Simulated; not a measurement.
# AuNi3N, a composed functional: a self-consistent calculation at fixed positions

Program: an electronic-structure code (development build), plane waves with its own PAW datasets. The cell is a known structure type with other elements put in, then strained and with its atoms displaced. It was generated, and needn't be a real material.

## Input

Lengths are in Å, energies in eV and positions fractional. Keys for the starting density, mixing and convergence are left out.

```yaml
crystal:
  lattice:
    - [3.7467, 0.008569, 0.000723]
    - [0.008569, 3.734043, -0.015839]
    - [0.000723, -0.015839, 3.743788]
  atoms:
    - { symbol: Au, position: [0.967107, 0.003008, 0.053561], spin: 0.0 }
    - { symbol: Ni, position: [6.8e-05, 0.478758, 0.489], spin: 2.0 }
    - { symbol: Ni, position: [0.526182, 0.969315, 0.512361], spin: -2.0 }
    - { symbol: Ni, position: [0.480135, 0.505149, 0.984669], spin: 2.0 }
    - { symbol: "N", position: [0.510439, 0.46069, 0.514926], spin: 0.0 }
kpoints:
  mp_grid: { grid: [5, 5, 5], shift: [0, 0, 0] }
magnetization:
  spin_polarized: true
scf:
  occupations: { method: fermi_dirac, width: 0.0195 }
hamiltonian:
  pseudopotentials: { kind: paw }
  xc: { exchange: pbe, correlation: pbe, exx: { coeff: 0.296 } }
basis:
  ecutwfc: 420
```

## Result

- Free energy: -31045.6364 eV per cell, -6209.1273 eV per atom (its zero depends on the PAW datasets)
- Energy extrapolated to zero smearing: -31045.6364 eV per cell
- Valence electrons: 78
- k-points at the start of the run: 63
- Spin: collinear
- Total spin moment of the cell: about -0.5 μB

Electrons near each atom are the smooth valence density's integral over a sphere (radii in Å: Au 1.40, Ni 1.38, N 1.02). The spheres may overlap, only waves up to 11 Å⁻¹ are summed, and the values aren't ionic charges. The spin moments are the program's own, from other spheres that don't overlap.

| Atom | Electrons | Spin moment, μB |
|---|---|---|
| Au 1 | 18.19 | -0.04 |
| Ni 2 | 18.54 | 0.41 |
| Ni 3 | 18.42 | -1.11 |
| Ni 4 | 18.52 | 0.39 |
| N 5 | 5.31 | -0.12 |

Long-wave Fourier components of the smooth valence density, as its integral over the cell times exp(-iG·r), in electrons:

| h k l | d, Å | Re | Im |
|---|---|---|---|
| 1 0 0 | 3.747 | -4.83 | 3.67 |
| 0 0 1 | 3.744 | -5.62 | -2.65 |
| 0 1 0 | 3.734 | -5.12 | 0.13 |
| 0 1 -1 | 2.655 | 0.51 | 3.37 |
| 1 1 0 | 2.651 | 0.47 | 1.63 |
| 1 0 1 | 2.649 | 0.33 | -8.61 |
| 1 0 -1 | 2.648 | -1.04 | 4.89 |
| 1 -1 0 | 2.639 | 0.98 | 9.53 |
| 0 1 1 | 2.633 | -0.23 | -2.85 |
| 1 1 -1 | 2.169 | 38.2 | 5.19 |
| 1 -1 1 | 2.163 | 37.9 | -2.52 |
| 1 1 1 | 2.158 | 38.5 | 2.43 |
| 1 -1 -1 | 2.151 | 37.1 | 0.09 |
| 2 0 0 | 1.873 | 36.6 | 1.51 |

This state isn't known to be the ground state.
